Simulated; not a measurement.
# ScO2Li, a composed functional: a self-consistent calculation at fixed positions

Program: an electronic-structure code (development build), plane waves with its own PAW datasets. The cell is a known structure type with other elements put in, then strained and with its atoms displaced. It was generated, and needn't be a real material.

## Input

Lengths are in Å, energies in eV and positions fractional. Keys for the starting density, mixing and convergence are left out.

```yaml
crystal:
  lattice:
    - [2.990156, 0.01331, 0.002584]
    - [-1.483551, 2.586016, 0.002824]
    - [-1.486751, 0.865817, 5.199126]
  atoms:
    - { symbol: Sc, position: [0.519096, 0.51024, 0.485834] }
    - { symbol: O, position: [0.2696, 0.804464, 0.714996] }
    - { symbol: O, position: [0.805271, 0.278986, 0.271134] }
    - { symbol: Li, position: [0.024659, 0.036908, 0.992148] }
kpoints:
  mp_grid: { grid: [5, 5, 2], shift: [0, 0, 0] }
magnetization:
  spin_polarized: false
scf:
  occupations: { method: fermi_dirac, width: 0.1024 }
hamiltonian:
  pseudopotentials: { kind: paw }
  xc: { preset: r2scan0, exx: 0.147 }
basis:
  ecutwfc: 500
```

## Result

The hybrid ran on the mesh above. Its free energy and density were then corrected to a 7×7×4 mesh, by adding the change that an r2SCAN run showed between the two meshes.

- Free energy: -3489.4428 eV per cell, -872.3607 eV per atom (its zero depends on the PAW datasets)
- Valence electrons: 26
- k-points at the start of the run: 26
- Spin: not polarised

Electrons near each atom are the smooth valence density's integral over a sphere (radii in Å: Sc 1.40, O 0.95, Li 1.40). The spheres may overlap, only waves up to 11 Å⁻¹ are summed, and the values aren't ionic charges.

| Atom | Electrons |
|---|---|
| Sc 1 | 10.36 |
| O 2 | 5.79 |
| O 3 | 5.82 |
| Li 4 | 2.88 |

Long-wave Fourier components of the smooth valence density, as the integral over the cell of the density times exp(-iG·r), in electrons:

| h k l | d, Å | Re | Im |
|---|---|---|---|
| 0 0 1 | 5.199 | -8.26 | -0.72 |
| 0 0 2 | 2.599 | -0.54 | 0.49 |
| 1 0 0 | 2.566 | -2.82 | 0.18 |
| 0 1 0 | 2.556 | -3.12 | -0.22 |
| 1 -1 -1 | 2.546 | -3.78 | 0.83 |
| 1 0 -1 | 2.465 | -0.77 | 0.74 |
| 0 1 1 | 2.462 | -0.75 | 1.53 |
| 1 -1 0 | 2.450 | -0.80 | -0.37 |
| 1 0 1 | 2.166 | 12.5 | -1.56 |
| 0 1 -1 | 2.156 | 12.2 | -3.11 |
| 1 -1 -2 | 2.152 | 12.6 | -1.47 |
| 0 1 2 | 1.997 | -0.89 | -0.95 |
| 1 0 -2 | 1.994 | -1.01 | 0.33 |
| 1 -1 1 | 1.988 | -0.33 | 0.22 |

This state isn't known to be the ground state.
